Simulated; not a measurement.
# B, r2SCAN: a self-consistent calculation at fixed positions

Program: an electronic-structure code (development build), plane waves with its own PAW datasets. The system is an isolated atom, molecule or cluster in a periodic box.

## Input

Lengths are in Å, energies in eV and positions fractional. Keys for the starting density, mixing and convergence are left out.

```yaml
crystal:
  lattice:
    - [8.627766, 0.0, 0.0]
    - [0.0, 9.460528, 0.0]
    - [0.0, 0.0, 9.025391]
  atoms:
    - { symbol: B, position: [0.143581, 0.572102, 0.352012] }
kpoints:
  mp_grid: { grid: [1, 1, 1], shift: [0.0, 0.0, 0.0] }
magnetization:
  spin_polarized: false
scf:
  occupations: { method: fermi_dirac }
  lower_state_search: "off"
hamiltonian:
  pseudopotentials: { kind: paw }
  xc: r2scan
basis:
  ecutwfc: 500
```

## Result

- Free energy: -149.7952 eV per cell, -149.7952 eV per atom (its zero depends on the PAW datasets)
- Energy extrapolated to zero smearing: -149.6600 eV per cell
- Valence electrons: 3
- k-points at the start of the run: 1
- Spin: not polarised

Electrons near each atom are the smooth valence density's integral over a sphere (radii in Å: B 1.15). The spheres may overlap, only waves up to 11 Å⁻¹ are summed, and the values aren't ionic charges.

| Atom | Electrons |
|---|---|
| B 1 | 1.86 |

Long-wave Fourier components of the smooth valence density, as its integral over the cell times exp(-iG·r), in electrons:

| h k l | d, Å | Re | Im |
|---|---|---|---|
| 0 1 0 | 9.460 | -2.42 | 1.18 |
| 0 0 1 | 9.025 | -1.59 | -2.14 |
| 1 0 0 | 8.628 | 1.64 | -2.07 |
| 0 1 1 | 6.530 | 2.13 | 1.10 |
| 0 1 -1 | 6.530 | 0.45 | -2.36 |
| 1 1 0 | 6.375 | -0.51 | 2.32 |
| 1 -1 0 | 6.375 | -2.14 | 1.03 |
| 1 0 1 | 6.237 | -2.35 | -0.07 |
| 1 0 -1 | 6.237 | 0.61 | 2.27 |
| 1 1 1 | 5.207 | 1.94 | -0.88 |
| 1 1 -1 | 5.207 | -1.39 | -1.61 |
| 1 -1 1 | 5.207 | 1.89 | 0.98 |
| 1 -1 -1 | 5.207 | 0.41 | -2.09 |
| 0 2 0 | 4.730 | 1.22 | -1.56 |

This state isn't known to be the ground state.
